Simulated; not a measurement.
# Nb4S8Ga, a composed functional: a self-consistent calculation at fixed positions

Program: an electronic-structure code (development build), plane waves with its own PAW datasets. The cell is a known structure type with other elements put in, at an estimated volume. It was generated, and needn't be a real material.

## Input

Lengths are in Å, energies in eV and positions fractional. Keys for the starting density, mixing and convergence are left out.

```yaml
crystal:
  lattice:
    - [0.0, 4.909781, 4.909781]
    - [4.909781, 0.0, 4.909781]
    - [4.909781, 4.909781, 0.0]
  atoms:
    - { symbol: Nb, position: [0.603, 0.603, 0.603] }
    - { symbol: Nb, position: [0.191, 0.603, 0.603] }
    - { symbol: Nb, position: [0.603, 0.603, 0.191] }
    - { symbol: Nb, position: [0.603, 0.191, 0.603] }
    - { symbol: S, position: [0.8655, 0.8655, 0.8655] }
    - { symbol: S, position: [0.4035, 0.8655, 0.8655] }
    - { symbol: S, position: [0.8655, 0.8655, 0.4035] }
    - { symbol: S, position: [0.8655, 0.4035, 0.8655] }
    - { symbol: S, position: [0.3621, 0.3621, 0.3621] }
    - { symbol: S, position: [0.9137, 0.3621, 0.3621] }
    - { symbol: S, position: [0.3621, 0.3621, 0.9137] }
    - { symbol: S, position: [0.3621, 0.9137, 0.3621] }
    - { symbol: Ga, position: [0.0, 0.0, 0.0] }
kpoints:
  mp_grid: { grid: [3, 3, 3], shift: [0.0, 0.0, 0.0] }
magnetization:
  spin_polarized: false
scf:
  occupations: { method: cold, width: 0.0138 }
  lower_state_search: "off"
hamiltonian:
  pseudopotentials: { kind: paw }
  xc: { exchange: { rpw86: 0.47, rpbe: 0.53 }, correlation: pbe }
basis:
  ecutwfc: 420
```

## Result

- Free energy: -29396.3240 eV per cell, -2261.2557 eV per atom (its zero depends on the PAW datasets)
- Energy extrapolated to zero smearing: -29396.3234 eV per cell
- Valence electrons: 113
- k-points at the start of the run: 4
- Spin: not polarised

Electrons near each atom are the smooth valence density's integral over a sphere (radii in Å: Nb 1.40, S 1.32, Ga 1.40). The spheres may overlap, only waves up to 11 Å⁻¹ are summed, and the values aren't ionic charges.

| Atom | Electrons |
|---|---|
| Nb 1 | 11.58 |
| Nb 2 | 11.58 |
| Nb 3 | 11.58 |
| Nb 4 | 11.58 |
| S 5 | 5.51 |
| S 6 | 5.51 |
| S 7 | 5.51 |
| S 8 | 5.51 |
| S 9 | 5.54 |
| S 10 | 5.54 |
| S 11 | 5.54 |
| S 12 | 5.54 |
| Ga 13 | 12.27 |

Long-wave Fourier components of the smooth valence density, as its integral over the cell times exp(-iG·r), in electrons:

| h k l | d, Å | Re | Im |
|---|---|---|---|
| 0 0 1 | 5.669 | -9.70 | 8.73 |
| 0 1 0 | 5.669 | -9.70 | 8.73 |
| 1 0 0 | 5.669 | -9.70 | 8.73 |
| 1 1 1 | 5.669 | -9.70 | -8.73 |
| 0 1 1 | 4.910 | 17.0 | 0.00 |
| 1 0 1 | 4.910 | 17.0 | 0.00 |
| 1 1 0 | 4.910 | 17.0 | 0.00 |
| 1 2 1 | 3.472 | 12.5 | 0.00 |
| 2 1 1 | 3.472 | 12.5 | 0.00 |
| 0 1 -1 | 3.472 | 12.5 | 0.00 |
| 1 0 -1 | 3.472 | 12.5 | 0.00 |
| 1 1 2 | 3.472 | 12.5 | 0.00 |
| 1 -1 0 | 3.472 | 12.5 | 0.00 |
| 1 1 -1 | 2.961 | 15.0 | -9.22 |

This state isn't known to be the ground state.
